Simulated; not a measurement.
# As2C6N6, revPBE: a self-consistent calculation at fixed positions

Program: an electronic-structure code (development build), plane waves with its own PAW datasets. The cell matches entry 2310572 of the Crystallography Open Database, at 1.030 times its volume per atom.

## Input

Lengths are in Å, energies in eV and positions fractional. Keys for the starting density, mixing and convergence are left out.

```yaml
crystal:
  lattice:
    - [4.64090588, 3.48446687, 0.0]
    - [4.64090588, -3.48446687, 0.0]
    - [1.74987906, 0.0, -8.83753718]
  atoms:
    - { symbol: As, position: [0.2904, 0.2904, 0.7384] }
    - { symbol: As, position: [0.7096, 0.7096, 0.2616] }
    - { symbol: C, position: [0.439, 0.019, 0.638] }
    - { symbol: C, position: [0.981, 0.561, 0.362] }
    - { symbol: "N", position: [0.379, 0.987, 0.051] }
    - { symbol: "N", position: [0.013, 0.621, 0.949] }
    - { symbol: C, position: [0.99, 0.236, 0.745] }
    - { symbol: C, position: [0.764, 0.01, 0.255] }
    - { symbol: "N", position: [0.795, 0.221, 0.755] }
    - { symbol: "N", position: [0.779, 0.205, 0.245] }
    - { symbol: "N", position: [0.515, 0.861, 0.557] }
    - { symbol: "N", position: [0.139, 0.485, 0.443] }
    - { symbol: C, position: [0.348, 0.078, 0.93] }
    - { symbol: C, position: [0.922, 0.652, 0.07] }
kpoints:
  mp_grid: { grid: [3, 3, 2], shift: [0.5, 0.5, 0.0] }
magnetization:
  spin_polarized: false
scf:
  occupations: { method: fermi_dirac }
  lower_state_search: "off"
hamiltonian:
  pseudopotentials: { kind: paw }
  xc: revpbe
basis:
  ecutwfc: 420
```

## Result

- Free energy: -13533.8275 eV per cell, -966.7020 eV per atom (its zero depends on the PAW datasets)
- Energy extrapolated to zero smearing: -13533.8275 eV per cell
- Valence electrons: 84
- k-points at the start of the run: 8
- Spin: not polarised

Electrons near each atom are the smooth valence density's integral over a sphere (radii in Å: As 1.40, C 1.06, N 1.02). The spheres may overlap, only waves up to 11 Å⁻¹ are summed, and the values aren't ionic charges.

| Atom | Electrons |
|---|---|
| As 1 | 14.58 |
| As 2 | 14.58 |
| C 3 | 4.57 |
| C 4 | 4.57 |
| N 5 | 5.27 |
| N 6 | 5.27 |
| C 7 | 4.81 |
| C 8 | 4.81 |
| N 9 | 5.28 |
| N 10 | 5.28 |
| N 11 | 5.13 |
| N 12 | 5.13 |
| C 13 | 4.68 |
| C 14 | 4.68 |

Long-wave Fourier components of the smooth valence density, as its integral over the cell times exp(-iG·r), in electrons:

| h k l | d, Å | Re | Im |
|---|---|---|---|
| 0 0 1 | 8.838 | 0.07 | 0.00 |
| 0 1 0 | 5.534 | 0.01 | -3.71 |
| 1 0 0 | 5.534 | 0.01 | 3.71 |
| 0 1 1 | 4.961 | 31.6 | 4.17 |
| 1 0 1 | 4.961 | 31.6 | -4.17 |
| 1 1 0 | 4.553 | -34.7 | 0.00 |
| 0 1 -1 | 4.460 | -23.2 | -2.53 |
| 1 0 -1 | 4.460 | -23.2 | 2.53 |
| 0 0 2 | 4.419 | -22.3 | 0.00 |
| 1 1 1 | 4.411 | -1.62 | 0.00 |
| 1 1 -1 | 3.761 | 3.49 | 0.00 |
| 0 1 2 | 3.671 | 0.03 | 5.07 |
| 1 0 2 | 3.671 | 0.03 | -5.07 |
| 1 1 2 | 3.532 | -4.75 | 0.00 |

This state isn't known to be the ground state.
